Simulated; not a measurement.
# LuS2Rb, a composed functional: a self-consistent calculation at fixed positions

Program: an electronic-structure code (development build), plane waves with its own PAW datasets. The cell matches entry 4030790 of the Crystallography Open Database, at 1.038 times its volume per atom.

## Input

Lengths are in Å, energies in eV and positions fractional. Keys for the starting density, mixing and convergence are left out.

```yaml
crystal:
  lattice:
    - [2.020534, 3.49966, 0.0]
    - [-2.020534, 3.49966, 0.0]
    - [0.0, -2.333107, 7.708173]
  atoms:
    - { symbol: Lu, position: [0.5, 0.5, 0.5] }
    - { symbol: S, position: [0.2303, 0.2303, 0.6909] }
    - { symbol: S, position: [0.7697, 0.7697, 0.3091] }
    - { symbol: Rb, position: [0.0, 0.0, 0.0] }
kpoints:
  mp_grid: { grid: [5, 5, 3], shift: [0.5, 0.5, 0.5] }
magnetization:
  spin_polarized: false
scf:
  occupations: { method: fermi_dirac }
  lower_state_search: "off"
hamiltonian:
  pseudopotentials: { kind: paw }
  xc: { exchange: rpbe, correlation: lyp }
basis:
  ecutwfc: 420
```

## Result

- Free energy: -19828.0176 eV per cell, -4957.0044 eV per atom (its zero depends on the PAW datasets)
- Energy extrapolated to zero smearing: -19828.0176 eV per cell
- Valence electrons: 46
- k-points at the start of the run: 24
- Spin: not polarised

Electrons near each atom are the smooth valence density's integral over a sphere (radii in Å: Lu 1.40, S 1.32, Rb 1.40). The spheres may overlap, only waves up to 11 Å⁻¹ are summed, and the values aren't ionic charges.

| Atom | Electrons |
|---|---|
| Lu 1 | 22.75 |
| S 2 | 5.42 |
| S 3 | 5.42 |
| Rb 4 | 7.49 |

Long-wave Fourier components of the smooth valence density, as its integral over the cell times exp(-iG·r), in electrons:

| h k l | d, Å | Re | Im |
|---|---|---|---|
| 0 0 1 | 7.708 | -19.4 | 0.00 |
| 0 0 2 | 3.854 | 19.1 | 0.00 |
| 1 1 -1 | 3.460 | -12.7 | 0.00 |
| 1 0 0 | 3.460 | -12.7 | 0.00 |
| 0 1 0 | 3.460 | -12.7 | 0.00 |
| 1 1 0 | 3.350 | 16.7 | 0.00 |
| 1 0 -1 | 3.350 | 16.7 | 0.00 |
| 0 1 -1 | 3.350 | 16.7 | 0.00 |
| 0 1 1 | 2.994 | 26.1 | 0.00 |
| 1 0 1 | 2.994 | 26.1 | 0.00 |
| 1 1 -2 | 2.994 | 26.1 | 0.00 |
| 1 1 1 | 2.791 | -9.91 | 0.00 |
| 0 1 -2 | 2.791 | -9.91 | 0.00 |
| 1 0 -2 | 2.791 | -9.91 | 0.00 |

This state isn't known to be the ground state.
